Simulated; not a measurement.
# Li6Ag4In6, a composed functional: a self-consistent calculation at fixed positions

Program: an electronic-structure code (development build), plane waves with its own PAW datasets. The cell is a crystal's, with a point defect. It was generated, and needn't be a real material.

## Input

Lengths are in Å, energies in eV and positions fractional. Keys for the starting density, mixing and convergence are left out.

```yaml
crystal:
  lattice:
    - [6.47261, 0.006895, -0.018107]
    - [0.006895, 6.378876, 0.043155]
    - [-0.018236, 0.043463, 6.336131]
  atoms:
    - { symbol: Li, position: [0.746047, 0.274375, 0.242014] }
    - { symbol: Li, position: [0.236453, 0.741429, 0.737958] }
    - { symbol: Ag, position: [0.958754, 0.013223, 0.014842] }
    - { symbol: Ag, position: [0.473902, 0.010846, 0.513157] }
    - { symbol: Li, position: [0.50424, 0.502042, 0.984201] }
    - { symbol: Ag, position: [0.973791, 0.479726, 0.509527] }
    - { symbol: In, position: [0.247762, 0.242853, 0.243689] }
    - { symbol: In, position: [0.255792, 0.244138, 0.755512] }
    - { symbol: In, position: [0.746912, 0.749365, 0.784038] }
    - { symbol: In, position: [0.759551, 0.753967, 0.284369] }
    - { symbol: Li, position: [0.994223, 0.942752, 0.532025] }
    - { symbol: Li, position: [0.518679, 0.993086, 0.99484] }
    - { symbol: Ag, position: [0.47155, 0.510572, 0.505664] }
    - { symbol: Li, position: [0.019484, 0.514992, 0.974607] }
    - { symbol: In, position: [0.212619, 0.781608, 0.249233] }
    - { symbol: In, position: [0.74394, 0.239337, 0.687683] }
kpoints:
  mp_grid: { grid: [3, 3, 3], shift: [0.0, 0.0, 0.5] }
magnetization:
  spin_polarized: false
scf:
  occupations: { method: fermi_dirac }
  lower_state_search: "off"
hamiltonian:
  pseudopotentials: { kind: paw }
  xc: { exchange: rpw86, correlation: lda }
basis:
  ecutwfc: 420
```

## Result

- Free energy: -66218.5233 eV per cell, -4138.6577 eV per atom (its zero depends on the PAW datasets)
- Energy extrapolated to zero smearing: -66218.4608 eV per cell
- Valence electrons: 172
- k-points at the start of the run: 14
- Spin: not polarised

Electrons near each atom are the smooth valence density's integral over a sphere (radii in Å: Li 1.40, Ag 1.40, In 1.40). The spheres may overlap, only waves up to 11 Å⁻¹ are summed, and the values aren't ionic charges.

| Atom | Electrons |
|---|---|
| Li 1 | 2.80 |
| Li 2 | 2.82 |
| Ag 3 | 18.34 |
| Ag 4 | 18.39 |
| Li 5 | 2.86 |
| Ag 6 | 18.40 |
| In 7 | 11.66 |
| In 8 | 11.72 |
| In 9 | 11.74 |
| In 10 | 11.72 |
| Li 11 | 3.08 |
| Li 12 | 2.88 |
| Ag 13 | 18.28 |
| Li 14 | 2.87 |
| In 15 | 11.71 |
| In 16 | 11.84 |

Long-wave Fourier components of the smooth valence density, as its integral over the cell times exp(-iG·r), in electrons:

| h k l | d, Å | Re | Im |
|---|---|---|---|
| 1 0 0 | 6.473 | 2.26 | 1.81 |
| 0 1 0 | 6.378 | 3.51 | -2.47 |
| 0 0 1 | 6.336 | -32.6 | 1.90 |
| 1 1 0 | 4.548 | -15.1 | 1.42 |
| 1 0 -1 | 4.540 | 39.7 | 7.93 |
| 1 -1 0 | 4.538 | 15.2 | -1.01 |
| 0 1 1 | 4.526 | 40.7 | -0.17 |
| 1 0 1 | 4.515 | 12.0 | -3.09 |
| 0 1 -1 | 4.465 | 12.2 | 6.26 |
| 1 -1 -1 | 3.713 | 31.6 | 8.92 |
| 1 1 1 | 3.705 | 19.5 | 2.12 |
| 1 1 -1 | 3.685 | 20.2 | 8.92 |
| 1 -1 1 | 3.666 | 24.3 | 3.39 |
| 2 0 0 | 3.236 | 5.53 | 15.4 |

This state isn't known to be the ground state.
